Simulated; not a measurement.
# Ru2Ag2, PBE: a self-consistent calculation at fixed positions

Program: an electronic-structure code (development build), plane waves with its own PAW datasets. The cell is a known structure type with other elements put in, then strained and with its atoms displaced. It was generated, and needn't be a real material.

## Input

Lengths are in Å, energies in eV and positions fractional. Keys for the starting density, mixing and convergence are left out.

```yaml
crystal:
  lattice:
    - [4.01129, 0.109277, 0.011959]
    - [-1.911008, 3.420088, -0.005228]
    - [0.01702, 0.001235, 5.472767]
  atoms:
    - { symbol: Ru, position: [0.979632, 0.966574, 0.971523] }
    - { symbol: Ru, position: [0.968511, 0.998903, 0.495262] }
    - { symbol: Ag, position: [0.328896, 0.636842, 0.263016] }
    - { symbol: Ag, position: [0.683606, 0.359376, 0.773906] }
kpoints:
  mp_grid: { grid: [5, 5, 4], shift: [0.0, 0.5, 0.0] }
magnetization:
  spin_polarized: false
scf:
  occupations: { method: fermi_dirac }
  lower_state_search: "off"
hamiltonian:
  pseudopotentials: { kind: paw }
  xc: pbe
basis:
  ecutwfc: 420
```

## Result

- Free energy: -26932.8617 eV per cell, -6733.2154 eV per atom (its zero depends on the PAW datasets)
- Energy extrapolated to zero smearing: -26932.7462 eV per cell
- Valence electrons: 70
- k-points at the start of the run: 51
- Spin: not polarised

Electrons near each atom are the smooth valence density's integral over a sphere (radii in Å: Ru 1.40, Ag 1.40). The spheres may overlap, only waves up to 11 Å⁻¹ are summed, and the values aren't ionic charges.

| Atom | Electrons |
|---|---|
| Ru 1 | 15.06 |
| Ru 2 | 14.97 |
| Ag 3 | 18.15 |
| Ag 4 | 18.30 |

Long-wave Fourier components of the smooth valence density, as its integral over the cell times exp(-iG·r), in electrons:

| h k l | d, Å | Re | Im |
|---|---|---|---|
| 0 0 1 | 5.473 | 0.91 | 1.88 |
| 1 0 0 | 3.555 | 9.31 | 4.06 |
| 0 1 0 | 3.471 | 3.56 | 2.13 |
| 1 -1 0 | 3.391 | 10.0 | 1.73 |
| 1 0 1 | 2.989 | -22.8 | 4.33 |
| 1 0 -1 | 2.974 | 22.0 | -0.42 |
| 0 1 1 | 2.931 | 17.5 | 1.33 |
| 0 1 -1 | 2.931 | -19.2 | -2.00 |
| 1 -1 1 | 2.889 | 21.8 | -4.78 |
| 1 -1 -1 | 2.876 | -22.7 | -5.36 |
| 0 0 2 | 2.736 | -5.69 | 9.02 |
| 1 0 2 | 2.174 | 19.0 | 2.91 |
| 1 0 -2 | 2.163 | 21.9 | 1.19 |
| 0 1 2 | 2.149 | 24.3 | 1.15 |

This state isn't known to be the ground state.
